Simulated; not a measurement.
# O8Na6Sb2, PBE: a self-consistent calculation at fixed positions

Program: an electronic-structure code (development build), plane waves with its own PAW datasets. The cell matches entry 1525240 of the Crystallography Open Database, at 1.022 times its volume per atom.

## Input

Lengths are in Å, energies in eV and positions fractional. Keys for the starting density, mixing and convergence are left out.

```yaml
crystal:
  lattice:
    - [5.83773, 0.0, 0.0]
    - [0.0, 6.643629, 0.0]
    - [-1.81292, 0.0, 5.148062]
  atoms:
    - { symbol: O, position: [0.232, 0.342, 0.471] }
    - { symbol: O, position: [0.768, 0.342, 0.029] }
    - { symbol: O, position: [0.768, 0.658, 0.529] }
    - { symbol: O, position: [0.232, 0.658, 0.971] }
    - { symbol: Na, position: [0.5, 0.394, 0.25] }
    - { symbol: Na, position: [0.5, 0.606, 0.75] }
    - { symbol: Sb, position: [0.0, 0.136, 0.25] }
    - { symbol: Sb, position: [0.0, 0.864, 0.75] }
    - { symbol: O, position: [0.203, 0.103, 0.0] }
    - { symbol: O, position: [0.797, 0.103, 0.5] }
    - { symbol: O, position: [0.797, 0.897, 0.0] }
    - { symbol: O, position: [0.203, 0.897, 0.5] }
    - { symbol: Na, position: [0.5, 0.874, 0.25] }
    - { symbol: Na, position: [0.5, 0.126, 0.75] }
    - { symbol: Na, position: [0.0, 0.619, 0.25] }
    - { symbol: Na, position: [0.0, 0.381, 0.75] }
kpoints:
  mp_grid: { grid: [3, 3, 4], shift: [0.0, 0.0, 0.5] }
magnetization:
  spin_polarized: false
scf:
  occupations: { method: fermi_dirac }
  lower_state_search: "off"
hamiltonian:
  pseudopotentials: { kind: paw }
  xc: pbe
basis:
  ecutwfc: 420
```

## Result

- Free energy: -26432.9360 eV per cell, -1652.0585 eV per atom (its zero depends on the PAW datasets)
- Energy extrapolated to zero smearing: -26432.9360 eV per cell
- Valence electrons: 132
- k-points at the start of the run: 12
- Spin: not polarised

Electrons near each atom are the smooth valence density's integral over a sphere (radii in Å: O 0.95, Na 1.40, Sb 1.40). The spheres may overlap, only waves up to 11 Å⁻¹ are summed, and the values aren't ionic charges.

| Atom | Electrons |
|---|---|
| O 1 | 5.67 |
| O 2 | 5.67 |
| O 3 | 5.67 |
| O 4 | 5.67 |
| Na 5 | 8.41 |
| Na 6 | 8.41 |
| Sb 7 | 13.46 |
| Sb 8 | 13.46 |
| O 9 | 5.67 |
| O 10 | 5.67 |
| O 11 | 5.67 |
| O 12 | 5.67 |
| Na 13 | 8.51 |
| Na 14 | 8.51 |
| Na 15 | 8.56 |
| Na 16 | 8.56 |

Long-wave Fourier components of the smooth valence density, as its integral over the cell times exp(-iG·r), in electrons:

| h k l | d, Å | Re | Im |
|---|---|---|---|
| 0 1 0 | 6.644 | 9.14 | 0.00 |
| 1 0 0 | 5.506 | 17.6 | 0.00 |
| 1 1 0 | 4.239 | 7.98 | 0.00 |
| 1 -1 0 | 4.239 | 7.98 | 0.00 |
| 0 1 1 | 4.069 | -7.67 | 0.00 |
| 0 1 -1 | 4.069 | 7.67 | 0.00 |
| 1 1 -1 | 3.781 | 12.4 | 0.00 |
| 1 -1 -1 | 3.781 | -12.4 | 0.00 |
| 0 2 0 | 3.322 | -1.12 | 0.00 |
| 1 1 1 | 2.926 | -0.82 | 0.00 |
| 1 -1 1 | 2.926 | 0.82 | 0.00 |
| 1 2 0 | 2.844 | -3.57 | 0.00 |
| 1 -2 0 | 2.844 | -3.57 | 0.00 |
| 0 2 1 | 2.791 | -0.72 | 0.00 |

This state isn't known to be the ground state.
